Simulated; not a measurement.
# S4As4Ir4, revPBE: a self-consistent calculation at fixed positions

Program: an electronic-structure code (development build), plane waves with its own PAW datasets. The cell is a known structure type with other elements put in, then strained and with its atoms displaced. It was generated, and needn't be a real material.

## Input

Lengths are in Å, energies in eV and positions fractional. Keys for the starting density, mixing and convergence are left out.

```yaml
crystal:
  lattice:
    - [5.831394, 0.000691, 0.020692]
    - [0.000691, 5.808044, -0.003264]
    - [0.020692, -0.003264, 5.789966]
  atoms:
    - { symbol: S, position: [0.651713, 0.650197, 0.642337] }
    - { symbol: S, position: [0.828745, 0.344209, 0.162871] }
    - { symbol: S, position: [0.123989, 0.857169, 0.355618] }
    - { symbol: S, position: [0.370178, 0.130932, 0.849959] }
    - { symbol: As, position: [0.428527, 0.428697, 0.406326] }
    - { symbol: As, position: [0.100985, 0.585814, 0.901077] }
    - { symbol: As, position: [0.939918, 0.080358, 0.583224] }
    - { symbol: As, position: [0.612457, 0.908868, 0.089171] }
    - { symbol: Ir, position: [0.016933, 0.005522, 0.028113] }
    - { symbol: Ir, position: [0.502146, 0.990376, 0.493183] }
    - { symbol: Ir, position: [0.502614, 0.491056, 0.003143] }
    - { symbol: Ir, position: [0.992915, 0.501185, 0.515662] }
kpoints:
  mp_grid: { grid: [3, 3, 3], shift: [0.0, 0.0, 0.0] }
magnetization:
  spin_polarized: false
scf:
  occupations: { method: fermi_dirac }
  lower_state_search: "off"
hamiltonian:
  pseudopotentials: { kind: paw }
  xc: revpbe
basis:
  ecutwfc: 420
```

## Result

- Free energy: -70840.5863 eV per cell, -5903.3822 eV per atom (its zero depends on the PAW datasets)
- Energy extrapolated to zero smearing: -70840.5806 eV per cell
- Valence electrons: 152
- k-points at the start of the run: 14
- Spin: not polarised

Electrons near each atom are the smooth valence density's integral over a sphere (radii in Å: S 1.32, As 1.40, Ir 1.40). The spheres may overlap, only waves up to 11 Å⁻¹ are summed, and the values aren't ionic charges.

| Atom | Electrons |
|---|---|
| S 1 | 5.72 |
| S 2 | 5.62 |
| S 3 | 5.89 |
| S 4 | 5.61 |
| As 5 | 14.28 |
| As 6 | 14.23 |
| As 7 | 14.35 |
| As 8 | 14.31 |
| Ir 9 | 16.33 |
| Ir 10 | 16.18 |
| Ir 11 | 16.30 |
| Ir 12 | 16.30 |

Long-wave Fourier components of the smooth valence density, as its integral over the cell times exp(-iG·r), in electrons:

| h k l | d, Å | Re | Im |
|---|---|---|---|
| 1 0 0 | 5.831 | 0.50 | 0.66 |
| 0 1 0 | 5.808 | 0.16 | 1.60 |
| 0 0 1 | 5.790 | -1.25 | -2.37 |
| 1 0 1 | 4.123 | 1.83 | 13.4 |
| 1 1 0 | 4.116 | 3.19 | 11.5 |
| 1 -1 0 | 4.115 | 3.98 | 12.2 |
| 0 1 -1 | 4.103 | 0.87 | 14.2 |
| 0 1 1 | 4.098 | -0.50 | 7.08 |
| 1 0 -1 | 4.094 | -5.00 | -14.9 |
| 1 -1 1 | 3.363 | 15.1 | -4.16 |
| 1 1 1 | 3.361 | 14.6 | -1.17 |
| 1 1 -1 | 3.348 | 13.9 | 8.04 |
| 1 -1 -1 | 3.345 | 13.9 | 5.05 |
| 2 0 0 | 2.916 | 53.9 | -6.62 |

This state isn't known to be the ground state.
